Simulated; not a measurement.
# BPd3, a composed functional: a self-consistent calculation at fixed positions

Program: an electronic-structure code (development build), plane waves with its own PAW datasets. The cell is a crystal's, with a point defect. It was generated, and needn't be a real material.

## Input

Lengths are in Å, energies in eV and positions fractional. Keys for the starting density, mixing and convergence are left out.

```yaml
crystal:
  lattice:
    - [4.183983, -0.002854, 0.00255]
    - [-0.002854, 4.267001, -0.04003]
    - [0.00255, -0.04003, 4.232471]
  atoms:
    - { symbol: B, position: [0.479297, 0.508434, 0.493848] }
    - { symbol: Pd, position: [0.99423, 0.463946, 0.4562] }
    - { symbol: Pd, position: [0.543422, 0.001118, 0.49107] }
    - { symbol: Pd, position: [0.480725, 0.434941, 0.972049] }
kpoints:
  mp_grid: { grid: [4, 4, 4], shift: [0.0, 0.5, 0.5] }
magnetization:
  spin_polarized: false
scf:
  occupations: { method: fermi_dirac }
  lower_state_search: "off"
hamiltonian:
  pseudopotentials: { kind: paw }
  xc: { exchange: r2scan, correlation: pbesol }
basis:
  ecutwfc: 500
```

## Result

- Free energy: -21138.0163 eV per cell, -5284.5041 eV per atom (its zero depends on the PAW datasets)
- Energy extrapolated to zero smearing: -21137.9911 eV per cell
- Valence electrons: 57
- k-points at the start of the run: 32
- Spin: not polarised

Electrons near each atom are the smooth valence density's integral over a sphere (radii in Å: B 1.15, Pd 1.40). The spheres may overlap, only waves up to 11 Å⁻¹ are summed, and the values aren't ionic charges.

| Atom | Electrons |
|---|---|
| B 1 | 3.17 |
| Pd 2 | 17.33 |
| Pd 3 | 17.29 |
| Pd 4 | 17.30 |

Long-wave Fourier components of the smooth valence density, as its integral over the cell times exp(-iG·r), in electrons:

| h k l | d, Å | Re | Im |
|---|---|---|---|
| 0 1 0 | 4.266 | -14.7 | -8.90 |
| 0 0 1 | 4.232 | -15.9 | -2.23 |
| 1 0 0 | 4.184 | -15.5 | 2.35 |
| 0 1 -1 | 3.033 | -10.1 | -2.62 |
| 1 -1 0 | 2.989 | -10.2 | 2.17 |
| 1 1 0 | 2.985 | -11.0 | 6.15 |
| 1 0 1 | 2.977 | -9.46 | -9.18 |
| 0 1 1 | 2.977 | -9.72 | -1.41 |
| 1 0 -1 | 2.974 | -10.5 | -0.22 |
| 1 -1 1 | 2.458 | 27.9 | -2.46 |
| 1 1 -1 | 2.454 | 27.0 | -0.02 |
| 1 -1 -1 | 2.426 | 25.3 | -11.7 |
| 1 1 1 | 2.425 | 23.9 | 8.86 |
| 0 2 0 | 2.133 | 21.7 | 9.30 |

This state isn't known to be the ground state.
